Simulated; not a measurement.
# Cu4Sb4S8, r2SCAN: a self-consistent calculation at fixed positions

Program: an electronic-structure code (development build), plane waves with its own PAW datasets. The cell is a slab in vacuum. It was generated, and needn't be a real material.

## Input

Lengths are in Å, energies in eV and positions fractional. Keys for the starting density, mixing and convergence are left out.

```yaml
crystal:
  lattice:
    - [7.197085, 0.0, 0.0]
    - [0.292502, 14.631429, 0.0]
    - [0.0, 0.0, 11.605758]
  atoms:
    - { symbol: Cu, position: [0.694907, 0.1713, 0.06514] }
    - { symbol: Cu, position: [0.578635, 0.676457, 0.222497] }
    - { symbol: Cu, position: [0.035483, 0.328078, 0.198237] }
    - { symbol: Cu, position: [0.215473, 0.819887, 0.074134] }
    - { symbol: Sb, position: [0.202073, 0.059063, 0.069009] }
    - { symbol: Sb, position: [0.087195, 0.572189, 0.214614] }
    - { symbol: Sb, position: [0.597676, 0.428961, 0.2027] }
    - { symbol: Sb, position: [0.708448, 0.911271, 0.066913] }
    - { symbol: S, position: [0.503653, 0.100785, 0.163277] }
    - { symbol: S, position: [0.765556, 0.579174, 0.108317] }
    - { symbol: S, position: [0.066276, 0.414041, 0.037408] }
    - { symbol: S, position: [0.169647, 0.886415, 0.244661] }
    - { symbol: S, position: [0.972953, 0.175256, 0.177156] }
    - { symbol: S, position: [0.276286, 0.694477, 0.089569] }
    - { symbol: S, position: [0.607984, 0.323361, 0.026369] }
    - { symbol: S, position: [0.677345, 0.827634, 0.240427] }
kpoints:
  mp_grid: { grid: [3, 2, 1], shift: [0.0, 0.0, 0.0] }
magnetization:
  spin_polarized: false
scf:
  occupations: { method: cold, width: 0.141 }
  lower_state_search: "off"
hamiltonian:
  pseudopotentials: { kind: paw }
  xc: r2scan
basis:
  ecutwfc: 500
```

## Result

- Free energy: -59758.7439 eV per cell, -3734.9215 eV per atom (its zero depends on the PAW datasets)
- Energy extrapolated to zero smearing: -59758.7278 eV per cell
- Valence electrons: 184
- k-points at the start of the run: 4
- Spin: not polarised

Electrons near each atom are the smooth valence density's integral over a sphere (radii in Å: Cu 1.40, Sb 1.40, S 1.32). The spheres may overlap, only waves up to 11 Å⁻¹ are summed, and the values aren't ionic charges.

| Atom | Electrons |
|---|---|
| Cu 1 | 18.62 |
| Cu 2 | 18.26 |
| Cu 3 | 18.30 |
| Cu 4 | 18.88 |
| Sb 5 | 12.79 |
| Sb 6 | 12.76 |
| Sb 7 | 12.80 |
| Sb 8 | 12.85 |
| S 9 | 5.31 |
| S 10 | 5.15 |
| S 11 | 5.01 |
| S 12 | 5.04 |
| S 13 | 5.21 |
| S 14 | 5.58 |
| S 15 | 5.11 |
| S 16 | 5.20 |

Long-wave Fourier components of the smooth valence density, as its integral over the cell times exp(-iG·r), in electrons:

| h k l | d, Å | Re | Im |
|---|---|---|---|
| 0 1 0 | 14.631 | -0.83 | 3.53 |
| 0 0 1 | 11.606 | 103 | -121 |
| 0 1 1 | 9.093 | 24.9 | 10.2 |
| 0 1 -1 | 9.093 | 10.5 | -20.9 |
| 0 2 0 | 7.316 | -15.5 | 3.80 |
| 1 0 0 | 7.196 | 0.98 | 7.05 |
| 1 1 0 | 6.509 | 12.8 | -21.5 |
| 1 -1 0 | 6.407 | -23.7 | 9.39 |
| 0 2 1 | 6.189 | -8.83 | 13.5 |
| 0 2 -1 | 6.189 | -8.52 | -8.07 |
| 1 0 1 | 6.116 | 5.64 | 0.29 |
| 1 0 -1 | 6.116 | -5.09 | 4.11 |
| 0 0 2 | 5.803 | -16.1 | -96.8 |
| 1 1 1 | 5.677 | -8.20 | -3.23 |

This state isn't known to be the ground state.
